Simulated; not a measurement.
# Ag2Ga2Se4, PBE: a self-consistent calculation at fixed positions

Program: an electronic-structure code (development build), plane waves with its own PAW datasets. The cell is a known structure type with other elements put in, then strained and with its atoms displaced. It was generated, and needn't be a real material.

## Input

Lengths are in Å, energies in eV and positions fractional. Keys for the starting density, mixing and convergence are left out.

```yaml
crystal:
  lattice:
    - [-0.146443, 5.918791, 0.22033]
    - [5.882491, -0.146443, 0.095218]
    - [2.782842, 2.689067, -4.862649]
  atoms:
    - { symbol: Ag, position: [0.998075, 0.986226, 0.029042] }
    - { symbol: Ag, position: [0.724944, 0.259375, 0.516121] }
    - { symbol: Ga, position: [0.472764, 0.488241, 0.034531] }
    - { symbol: Ga, position: [0.237042, 0.741723, 0.533932] }
    - { symbol: Se, position: [0.372455, 0.453044, 0.75991] }
    - { symbol: Se, position: [0.568112, 0.102047, 0.275668] }
    - { symbol: Se, position: [0.870266, 0.809184, 0.776503] }
    - { symbol: Se, position: [0.150569, 0.603403, 0.266993] }
kpoints:
  mp_grid: { grid: [4, 4, 4], shift: [0.5, 0.5, 0.0] }
magnetization:
  spin_polarized: false
scf:
  occupations: { method: fermi_dirac, width: 0.1381 }
  lower_state_search: "off"
hamiltonian:
  pseudopotentials: { kind: paw }
  xc: pbe
basis:
  ecutwfc: 420
```

## Result

- Free energy: -44624.4809 eV per cell, -5578.0601 eV per atom (its zero depends on the PAW datasets)
- Energy extrapolated to zero smearing: -44624.4805 eV per cell
- Valence electrons: 128
- k-points at the start of the run: 32
- Spin: not polarised

Electrons near each atom are the smooth valence density's integral over a sphere (radii in Å: Ag 1.40, Ga 1.40, Se 1.40). The spheres may overlap, only waves up to 11 Å⁻¹ are summed, and the values aren't ionic charges.

| Atom | Electrons |
|---|---|
| Ag 1 | 18.08 |
| Ag 2 | 18.09 |
| Ga 3 | 12.71 |
| Ga 4 | 12.76 |
| Se 5 | 15.57 |
| Se 6 | 15.27 |
| Se 7 | 15.25 |
| Se 8 | 15.33 |

Long-wave Fourier components of the smooth valence density, as the integral over the cell of the density times exp(-iG·r), in electrons:

| h k l | d, Å | Re | Im |
|---|---|---|---|
| 1 0 0 | 5.265 | -0.92 | -2.02 |
| 0 1 0 | 5.148 | -4.51 | 4.39 |
| 0 0 1 | 5.007 | -0.74 | -1.27 |
| 0 1 1 | 4.989 | -3.11 | -0.77 |
| 1 0 1 | 4.919 | 3.91 | -2.00 |
| 1 -1 0 | 4.274 | -1.42 | -1.23 |
| 1 1 1 | 4.059 | 1.39 | 5.52 |
| 1 -1 -1 | 3.300 | 50.2 | -32.3 |
| 1 1 0 | 3.281 | 40.3 | 48.5 |
| 1 -1 1 | 3.204 | 49.3 | 37.1 |
| 1 1 2 | 3.039 | 37.0 | -50.5 |
| 1 0 -1 | 3.007 | 10.7 | -6.83 |
| 2 0 1 | 2.950 | 1.88 | 1.67 |
| 0 1 -1 | 2.948 | 11.5 | 12.9 |

This state isn't known to be the ground state.
